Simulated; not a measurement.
# Se4, PBE: a self-consistent calculation at fixed positions

Program: an electronic-structure code (development build), plane waves with its own PAW datasets. The cell is a known structure type with other elements put in, then strained and with its atoms displaced. It was generated, and needn't be a real material.

## Input

Lengths are in Å, energies in eV and positions fractional. Keys for the starting density, mixing and convergence are left out.

```yaml
crystal:
  lattice:
    - [-0.020942, 5.060419, 0.04198]
    - [5.106794, -0.020942, 0.000675]
    - [2.542076, 2.466869, -6.493032]
  atoms:
    - { symbol: Se, position: [0.500936, 0.536809, 0.983908] }
    - { symbol: Se, position: [0.240261, 0.755259, 0.510667] }
    - { symbol: Se, position: [0.03089, 0.999952, 0.994467] }
    - { symbol: Se, position: [0.783701, 0.251083, 0.473338] }
kpoints:
  mp_grid: { grid: [4, 4, 3], shift: [0.5, 0.5, 0.5] }
magnetization:
  spin_polarized: false
scf:
  occupations: { method: fermi_dirac }
  lower_state_search: "off"
hamiltonian:
  pseudopotentials: { kind: paw }
  xc: pbe
basis:
  ecutwfc: 420
```

## Result

- Free energy: -21869.5990 eV per cell, -5467.3998 eV per atom (its zero depends on the PAW datasets)
- Energy extrapolated to zero smearing: -21869.4299 eV per cell
- Valence electrons: 64
- k-points at the start of the run: 24
- Spin: not polarised

Electrons near each atom are the smooth valence density's integral over a sphere (radii in Å: Se 1.40). The spheres may overlap, only waves up to 11 Å⁻¹ are summed, and the values aren't ionic charges.

| Atom | Electrons |
|---|---|
| Se 1 | 14.38 |
| Se 2 | 14.37 |
| Se 3 | 14.38 |
| Se 4 | 14.37 |

Long-wave Fourier components of the smooth valence density, as its integral over the cell times exp(-iG·r), in electrons:

| h k l | d, Å | Re | Im |
|---|---|---|---|
| 0 0 1 | 6.514 | 0.14 | 0.52 |
| 0 1 0 | 4.755 | 0.72 | 3.07 |
| 0 1 1 | 4.754 | -3.38 | 2.11 |
| 1 0 0 | 4.743 | 3.38 | -2.79 |
| 1 0 1 | 4.691 | -0.63 | -3.38 |
| 1 -1 0 | 3.609 | -0.21 | 1.67 |
| 1 1 1 | 3.579 | -0.24 | -2.43 |
| 1 0 -1 | 3.322 | -5.93 | -0.67 |
| 0 1 -1 | 3.309 | 2.97 | 3.18 |
| 0 1 2 | 3.308 | 5.55 | 1.59 |
| 1 0 2 | 3.269 | -2.07 | -3.69 |
| 0 0 2 | 3.257 | 43.9 | 5.22 |
| 1 -1 -1 | 3.172 | 43.2 | -3.41 |
| 1 1 0 | 3.153 | 43.5 | -6.81 |

This state isn't known to be the ground state.
